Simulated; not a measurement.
# CSe, revPBE: a self-consistent calculation at fixed positions

Program: an electronic-structure code (development build), plane waves with its own PAW datasets. The cell is a known structure type with other elements put in, then strained and with its atoms displaced. It was generated, and needn't be a real material.

## Input

Lengths are in Å, energies in eV and positions fractional. Keys for the starting density, mixing and convergence are left out.

```yaml
crystal:
  lattice:
    - [0.057097, 2.332644, 2.338279]
    - [2.482916, 0.045993, 2.349383]
    - [2.35907, 2.219901, 0.169839]
  atoms:
    - { symbol: C, position: [0.001629, 0.98816, 0.999276] }
    - { symbol: Se, position: [0.514194, 0.485075, 0.497346] }
kpoints:
  mp_grid: { grid: [7, 7, 7], shift: [0.5, 0.5, 0.0] }
magnetization:
  spin_polarized: false
scf:
  occupations: { method: fermi_dirac }
  lower_state_search: "off"
hamiltonian:
  pseudopotentials: { kind: paw }
  xc: revpbe
basis:
  ecutwfc: 420
```

## Result

- Free energy: -5721.2283 eV per cell, -2860.6142 eV per atom (its zero depends on the PAW datasets)
- Energy extrapolated to zero smearing: -5721.2149 eV per cell
- Valence electrons: 20
- k-points at the start of the run: 172
- Spin: not polarised

Electrons near each atom are the smooth valence density's integral over a sphere (radii in Å: C 1.06, Se 1.40). The spheres may overlap, only waves up to 11 Å⁻¹ are summed, and the values aren't ionic charges.

| Atom | Electrons |
|---|---|
| C 1 | 3.53 |
| Se 2 | 15.09 |

Long-wave Fourier components of the smooth valence density, as its integral over the cell times exp(-iG·r), in electrons:

| h k l | d, Å | Re | Im |
|---|---|---|---|
| 1 1 1 | 2.759 | -8.12 | -0.08 |
| 0 1 0 | 2.678 | -7.96 | -0.79 |
| 1 0 0 | 2.673 | -7.94 | 0.86 |
| 0 0 1 | 2.497 | -7.69 | -0.15 |
| 0 1 1 | 2.386 | 10.7 | 1.14 |
| 1 1 0 | 2.249 | 10.2 | 0.13 |
| 1 0 1 | 2.248 | 10.2 | -0.64 |
| 1 2 1 | 1.706 | 7.22 | 0.85 |
| 1 -1 0 | 1.664 | 6.91 | -1.22 |
| 2 1 1 | 1.651 | 6.92 | -0.40 |
| 1 1 2 | 1.610 | 6.67 | 0.27 |
| 1 0 -1 | 1.576 | 6.43 | -0.64 |
| 0 1 -1 | 1.536 | 6.19 | 0.48 |
| 0 2 1 | 1.459 | -4.97 | -1.04 |

This state isn't known to be the ground state.
